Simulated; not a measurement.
# La4Mg8, a composed functional: a self-consistent calculation at fixed positions

Program: an electronic-structure code (development build), plane waves with its own PAW datasets. The cell is a known structure type with other elements put in, at an estimated volume. It was generated, and needn't be a real material.

## Input

Lengths are in Å, energies in eV and positions fractional. Keys for the starting density, mixing and convergence are left out.

```yaml
crystal:
  lattice:
    - [6.583257, 0.0, 0.0]
    - [-3.291628, 5.70127, 0.0]
    - [0.0, 0.0, 10.461785]
  atoms:
    - { symbol: La, position: [0.6667, 0.3333, 0.05718] }
    - { symbol: La, position: [0.3334, 0.6667, 0.55718] }
    - { symbol: La, position: [0.6667, 0.3333, 0.44282] }
    - { symbol: La, position: [0.3333, 0.6666, 0.94282] }
    - { symbol: Mg, position: [0.16225, 0.3245, 0.25] }
    - { symbol: Mg, position: [0.83775, 0.16225, 0.75] }
    - { symbol: Mg, position: [0.6755, 0.83775, 0.25] }
    - { symbol: Mg, position: [0.83775, 0.6755, 0.75] }
    - { symbol: Mg, position: [0.16225, 0.83775, 0.25] }
    - { symbol: Mg, position: [0.3245, 0.16225, 0.75] }
    - { symbol: Mg, position: [0.0, 0.0, 0.0] }
    - { symbol: Mg, position: [0.0, 0.0, 0.5] }
kpoints:
  mp_grid: { grid: [3, 3, 2], shift: [0.0, 0.0, 0.0] }
magnetization:
  spin_polarized: false
scf:
  occupations: { method: methfessel_paxton, width: 0.0311 }
  lower_state_search: "off"
hamiltonian:
  pseudopotentials: { kind: paw }
  xc: { exchange: { rpw86: 0.82, slater: 0.18 }, correlation: pbesol }
basis:
  ecutwfc: 420
```

## Result

- Free energy: -40478.8785 eV per cell, -3373.2399 eV per atom (its zero depends on the PAW datasets)
- Energy extrapolated to zero smearing: -40478.8782 eV per cell
- Valence electrons: 124
- k-points at the start of the run: 8
- Spin: not polarised

Electrons near each atom are the smooth valence density's integral over a sphere (radii in Å: La 1.40, Mg 1.40). The spheres may overlap, only waves up to 11 Å⁻¹ are summed, and the values aren't ionic charges.

| Atom | Electrons |
|---|---|
| La 1 | 8.12 |
| La 2 | 8.12 |
| La 3 | 8.12 |
| La 4 | 8.12 |
| Mg 5 | 8.82 |
| Mg 6 | 8.82 |
| Mg 7 | 8.82 |
| Mg 8 | 8.82 |
| Mg 9 | 8.82 |
| Mg 10 | 8.82 |
| Mg 11 | 8.83 |
| Mg 12 | 8.83 |

Long-wave Fourier components of the smooth valence density, as its integral over the cell times exp(-iG·r), in electrons:

| h k l | d, Å | Re | Im |
|---|---|---|---|
| 1 0 0 | 5.701 | 12.4 | 0.00 |
| 0 1 0 | 5.701 | 12.4 | 0.00 |
| 1 -1 0 | 5.701 | 12.4 | 0.01 |
| 0 0 2 | 5.231 | -12.1 | 0.00 |
| 1 0 1 | 5.006 | -5.06 | 0.00 |
| 1 0 -1 | 5.006 | 5.07 | 0.00 |
| 0 1 1 | 5.006 | 5.06 | 0.00 |
| 0 1 -1 | 5.006 | -5.07 | 0.00 |
| 1 -1 1 | 5.006 | 5.07 | 0.00 |
| 1 -1 -1 | 5.006 | -5.07 | 0.00 |
| 0 1 2 | 3.854 | -2.00 | 0.00 |
| 0 1 -2 | 3.854 | -2.00 | 0.00 |
| 1 0 2 | 3.854 | -2.00 | 0.00 |
| 1 0 -2 | 3.854 | -2.00 | 0.00 |

This state isn't known to be the ground state.
